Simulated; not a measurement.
# Pb2Co, a composed functional: a self-consistent calculation at fixed positions

Program: an electronic-structure code (development build), plane waves with its own PAW datasets. The cell is a known structure type with other elements put in, at an estimated volume. It was generated, and needn't be a real material.

## Input

Lengths are in Å, energies in eV and positions fractional. Keys for the starting density, mixing and convergence are left out.

```yaml
crystal:
  lattice:
    - [0.0, 3.789408, 0.0]
    - [3.789408, 0.0, 0.0]
    - [1.894704, 1.894704, -6.852513]
  atoms:
    - { symbol: Pb, position: [0.37, 0.37, 0.26] }
    - { symbol: Pb, position: [0.63, 0.63, 0.74] }
    - { symbol: Co, position: [0.0, 0.0, 0.0] }
kpoints:
  mp_grid: { grid: [5, 5, 3], shift: [0.0, 0.0, 0.5] }
magnetization:
  spin_polarized: false
scf:
  occupations: { method: fermi_dirac }
  lower_state_search: "off"
hamiltonian:
  pseudopotentials: { kind: paw }
  xc: { exchange: { rpw86: 0.75, b88: 0.25 }, correlation: pbe }
basis:
  ecutwfc: 420
```

## Result

- Free energy: -29106.5058 eV per cell, -9702.1686 eV per atom (its zero depends on the PAW datasets)
- Energy extrapolated to zero smearing: -29106.4210 eV per cell
- Valence electrons: 45
- k-points at the start of the run: 24
- Spin: not polarised

Electrons near each atom are the smooth valence density's integral over a sphere (radii in Å: Pb 1.40, Co 1.39). The spheres may overlap, only waves up to 11 Å⁻¹ are summed, and the values aren't ionic charges.

| Atom | Electrons |
|---|---|
| Pb 1 | 11.87 |
| Pb 2 | 11.87 |
| Co 3 | 16.00 |

Long-wave Fourier components of the smooth valence density, as its integral over the cell times exp(-iG·r), in electrons:

| h k l | d, Å | Re | Im |
|---|---|---|---|
| 0 0 1 | 6.853 | 14.4 | 0.00 |
| 0 1 0 | 3.652 | 1.57 | 0.00 |
| 0 1 1 | 3.652 | 1.57 | 0.00 |
| 1 0 0 | 3.652 | 1.57 | 0.00 |
| 1 0 1 | 3.652 | 1.57 | 0.00 |
| 0 0 2 | 3.426 | -3.37 | 0.00 |
| 0 1 2 | 2.917 | 23.5 | 0.00 |
| 0 1 -1 | 2.917 | 23.5 | 0.00 |
| 1 0 2 | 2.917 | 23.5 | 0.00 |
| 1 0 -1 | 2.917 | 23.5 | 0.00 |
| 1 1 1 | 2.679 | 24.9 | 0.00 |
| 1 -1 0 | 2.679 | 24.9 | 0.00 |
| 1 1 0 | 2.495 | 10.5 | 0.00 |
| 1 1 2 | 2.495 | 10.5 | 0.00 |

This state isn't known to be the ground state.
